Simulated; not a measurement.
# Nd2Rh4Co4, r2SCAN +U: a self-consistent calculation at fixed positions

Program: an electronic-structure code (development build), plane waves with its own PAW datasets. The cell is a known structure type with other elements put in, at an estimated volume. It was generated, and needn't be a real material.

## Input

Lengths are in Å, energies in eV and positions fractional. Keys for the starting density, mixing and convergence are left out.

```yaml
crystal:
  lattice:
    - [0.0, 3.89523336, 0.0]
    - [3.89523336, 0.0, 0.0]
    - [3.89523336, 3.89523336, -9.71979482]
  atoms:
    - { symbol: Nd, position: [0.0, 0.0, 0.0], spin: 3.0 }
    - { symbol: Nd, position: [0.0, 0.0, 0.5], spin: -3.0 }
    - { symbol: Rh, position: [0.75, 0.25, 0.25], spin: 1.0 }
    - { symbol: Rh, position: [0.75, 0.25, 0.75], spin: -1.0 }
    - { symbol: Rh, position: [0.25, 0.75, 0.25], spin: 1.0 }
    - { symbol: Rh, position: [0.25, 0.75, 0.75], spin: -1.0 }
    - { symbol: Co, position: [0.3755, 0.3755, 0.1245], spin: 3.0 }
    - { symbol: Co, position: [0.3755, 0.3755, 0.6245], spin: -3.0 }
    - { symbol: Co, position: [0.6245, 0.6245, 0.3755], spin: 3.0 }
    - { symbol: Co, position: [0.6245, 0.6245, 0.8755], spin: -3.0 }
kpoints:
  mp_grid: { grid: [5, 5, 2], shift: [0.0, 0.0, 0.0] }
magnetization:
  spin_polarized: true
  magnetic_field: -67.62
scf:
  occupations: { method: fermi_dirac, width: 0.0175 }
hamiltonian:
  pseudopotentials: { kind: paw }
  xc: r2scan
  hubbard:
    projectors: all-electron-ortho-atomic
    sites:
      - { species: Co, l: d, u_eff: 5.38 }
      - { species: Nd, l: f, u_eff: 4.96 }
basis:
  ecutwfc: 500
```

## Result

- Free energy: -60866.5080 eV per cell, -6086.6508 eV per atom (its zero depends on the PAW datasets)
- Energy extrapolated to zero smearing: -60866.5042 eV per cell
- Valence electrons: 164
- k-points at the start of the run: 26 (the crystal's symmetry wasn't imposed)
- Spin: collinear
- Total spin moment of the cell: about 0.0 μB

Electrons near each atom are the smooth valence density's integral over a sphere (radii in Å: Nd 1.40, Rh 1.40, Co 1.39). The spheres may overlap, only waves up to 11 Å⁻¹ are summed, and the values aren't ionic charges. The spin moments are the program's own, from other spheres that don't overlap.

| Atom | Electrons | Spin moment, μB |
|---|---|---|
| Nd 1 | 11.61 | 3.03 |
| Nd 2 | 11.61 | -3.03 |
| Rh 3 | 16.79 | 0.50 |
| Rh 4 | 16.79 | -0.51 |
| Rh 5 | 16.79 | 0.50 |
| Rh 6 | 16.79 | -0.51 |
| Co 7 | 17.35 | 1.96 |
| Co 8 | 17.35 | -1.96 |
| Co 9 | 17.35 | 1.97 |
| Co 10 | 17.35 | -1.97 |

Long-wave Fourier components of the smooth valence density, as its integral over the cell times exp(-iG·r), in electrons:

| h k l | d, Å | Re | Im |
|---|---|---|---|
| 0 0 2 | 4.860 | -36.0 | 0.00 |
| 0 1 0 | 3.616 | -22.9 | 0.00 |
| 0 1 2 | 3.616 | -22.9 | 0.00 |
| 1 0 0 | 3.616 | -22.9 | 0.00 |
| 1 0 2 | 3.616 | -22.9 | 0.00 |
| 1 1 2 | 2.754 | 19.9 | 0.00 |
| 1 -1 0 | 2.754 | 19.9 | 0.00 |
| 0 1 4 | 2.491 | 41.5 | 0.00 |
| 0 1 -2 | 2.491 | 41.5 | 0.00 |
| 1 0 4 | 2.491 | 41.5 | 0.00 |
| 1 0 -2 | 2.491 | 41.5 | 0.00 |
| 0 0 4 | 2.430 | -0.59 | 0.00 |
| 1 1 0 | 2.396 | 43.7 | 0.01 |
| 1 1 4 | 2.396 | 43.7 | -0.01 |

This state isn't known to be the ground state. An open f shell has many self-consistent states, and a run often ends in a higher one.
